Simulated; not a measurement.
# BSc2C2HF2Na, a composed functional: a self-consistent calculation at fixed positions

Program: an electronic-structure code (development build), plane waves with its own PAW datasets. The cell is a stack of two films. It was generated, and needn't be a real material.

## Input

Lengths are in Å, energies in eV and positions fractional. Keys for the starting density, mixing and convergence are left out.

```yaml
crystal:
  lattice:
    - [3.507072, -0.010906, -0.003885]
    - [0.840682, 5.470332, 0.002718]
    - [-0.007197, 0.004362, 6.486434]
  atoms:
    - { symbol: B, position: [0.624014, 0.869922, 0.25865] }
    - { symbol: Sc, position: [0.954532, 0.225766, 0.447031] }
    - { symbol: Sc, position: [0.318788, 0.504634, 0.100918] }
    - { symbol: C, position: [0.762601, 0.60976, 0.326624] }
    - { symbol: C, position: [0.499933, 0.105739, 0.195477] }
    - { symbol: H, position: [0.685807, 0.077228, 0.732881] }
    - { symbol: F, position: [0.657259, 0.874273, 0.669699] }
    - { symbol: F, position: [0.65948, 0.317748, 0.801518] }
    - { symbol: Na, position: [0.179514, 0.561482, 0.74773] }
kpoints:
  mp_grid: { grid: [5, 4, 3], shift: [0.5, 0.0, 0.0] }
magnetization:
  spin_polarized: false
scf:
  occupations: { method: fermi_dirac, width: 0.0117 }
  lower_state_search: "off"
hamiltonian:
  pseudopotentials: { kind: paw }
  xc: { exchange: r2scan, correlation: pbe }
basis:
  ecutwfc: 500
```

## Result

- Free energy: -8064.2893 eV per cell, -896.0321 eV per atom (its zero depends on the PAW datasets)
- Energy extrapolated to zero smearing: -8064.2884 eV per cell
- Valence electrons: 57
- k-points at the start of the run: 31
- Spin: not polarised

Electrons near each atom are the smooth valence density's integral over a sphere (radii in Å: B 1.15, Sc 1.40, C 1.06, H 0.66, F 0.96, Na 1.40). The spheres may overlap, only waves up to 11 Å⁻¹ are summed, and the values aren't ionic charges.

| Atom | Electrons |
|---|---|
| B 1 | 3.69 |
| Sc 2 | 9.47 |
| Sc 3 | 9.61 |
| C 4 | 3.88 |
| C 5 | 3.99 |
| H 6 | 0.63 |
| F 7 | 6.72 |
| F 8 | 6.76 |
| Na 9 | 8.54 |

Long-wave Fourier components of the smooth valence density, as its integral over the cell times exp(-iG·r), in electrons:

| h k l | d, Å | Re | Im |
|---|---|---|---|
| 0 0 1 | 6.486 | -3.21 | 2.93 |
| 0 1 0 | 5.473 | -10.7 | -5.45 |
| 0 1 1 | 4.186 | -10.4 | -0.26 |
| 0 1 -1 | 4.180 | -6.00 | 3.85 |
| 1 0 0 | 3.468 | -3.68 | 3.68 |
| 0 0 2 | 3.243 | -12.8 | -3.22 |
| 1 1 0 | 3.149 | 0.10 | 8.81 |
| 1 0 -1 | 3.061 | -5.73 | -8.16 |
| 1 0 1 | 3.055 | -10.9 | -8.36 |
| 1 1 -1 | 2.834 | 11.4 | 8.26 |
| 1 1 1 | 2.831 | -3.23 | 12.2 |
| 0 1 2 | 2.792 | 11.0 | -6.01 |
| 0 1 -2 | 2.788 | -4.65 | -4.94 |
| 1 -1 0 | 2.750 | -5.78 | 14.3 |

This state isn't known to be the ground state.
